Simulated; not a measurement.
# Cl4Se4Nb2, LDA: a self-consistent calculation at fixed positions

Program: an electronic-structure code (development build), plane waves with its own PAW datasets. The cell is strained, with displaced atoms. It was generated, and needn't be a real material.

## Input

Lengths are in Å, energies in eV and positions fractional. Keys for the starting density, mixing and convergence are left out.

```yaml
crystal:
  lattice:
    - [6.334624, -0.102073, 0.01507]
    - [-3.254911, 5.867173, -0.035345]
    - [-2.650324, 1.829102, 6.778627]
  atoms:
    - { symbol: Cl, position: [0.557357, 0.345342, 0.227678] }
    - { symbol: Cl, position: [0.442505, 0.661161, 0.781357] }
    - { symbol: Se, position: [0.908218, 0.08984, 0.666742] }
    - { symbol: Se, position: [0.050517, 0.878136, 0.317971] }
    - { symbol: Cl, position: [0.170491, 0.5301, 0.215613] }
    - { symbol: Cl, position: [0.839795, 0.470456, 0.801319] }
    - { symbol: Se, position: [0.282169, 0.055105, 0.848233] }
    - { symbol: Se, position: [0.733213, 0.956992, 0.14374] }
    - { symbol: Nb, position: [0.125476, 0.239588, 0.017188] }
    - { symbol: Nb, position: [0.868782, 0.744501, 0.993505] }
kpoints:
  mp_grid: { grid: [4, 3, 3], shift: [0.0, 0.0, 0.5] }
magnetization:
  spin_polarized: false
scf:
  occupations: { method: gaussian, width: 0.0135 }
hamiltonian:
  pseudopotentials: { kind: paw }
  xc: lda
basis:
  ecutwfc: 420
```

## Result

- Free energy: -34603.2003 eV per cell, -3460.3200 eV per atom (its zero depends on the PAW datasets)
- Energy extrapolated to zero smearing: -34603.2003 eV per cell
- Valence electrons: 118
- k-points at the start of the run: 19
- Spin: not polarised

Electrons near each atom are the smooth valence density's integral over a sphere (radii in Å: Cl 1.28, Se 1.40, Nb 1.40). The spheres may overlap, only waves up to 11 Å⁻¹ are summed, and the values aren't ionic charges.

| Atom | Electrons |
|---|---|
| Cl 1 | 6.19 |
| Cl 2 | 6.19 |
| Se 3 | 14.96 |
| Se 4 | 15.24 |
| Cl 5 | 6.16 |
| Cl 6 | 6.17 |
| Se 7 | 15.00 |
| Se 8 | 15.27 |
| Nb 9 | 11.27 |
| Nb 10 | 11.30 |

Long-wave Fourier components of the smooth valence density, as its integral over the cell times exp(-iG·r), in electrons:

| h k l | d, Å | Re | Im |
|---|---|---|---|
| 0 0 1 | 6.793 | 31.7 | -1.15 |
| 0 1 0 | 5.629 | 31.5 | 1.39 |
| 1 0 0 | 5.372 | 30.0 | 3.49 |
| 1 -1 -1 | 5.298 | 12.0 | 0.70 |
| 1 -1 0 | 5.107 | 26.3 | 0.12 |
| 0 1 1 | 4.991 | 15.4 | 1.03 |
| 1 0 -1 | 4.713 | -5.12 | 2.47 |
| 0 1 -1 | 3.884 | -9.85 | -1.66 |
| 1 0 1 | 3.845 | 4.22 | -3.56 |
| 1 -1 -2 | 3.621 | -34.8 | 3.60 |
| 1 -1 1 | 3.442 | 6.38 | -2.61 |
| 0 0 2 | 3.397 | -19.7 | -1.51 |
| 1 -2 -1 | 3.345 | 3.03 | -2.28 |
| 0 1 2 | 3.296 | -13.7 | -5.18 |

This state isn't known to be the ground state.
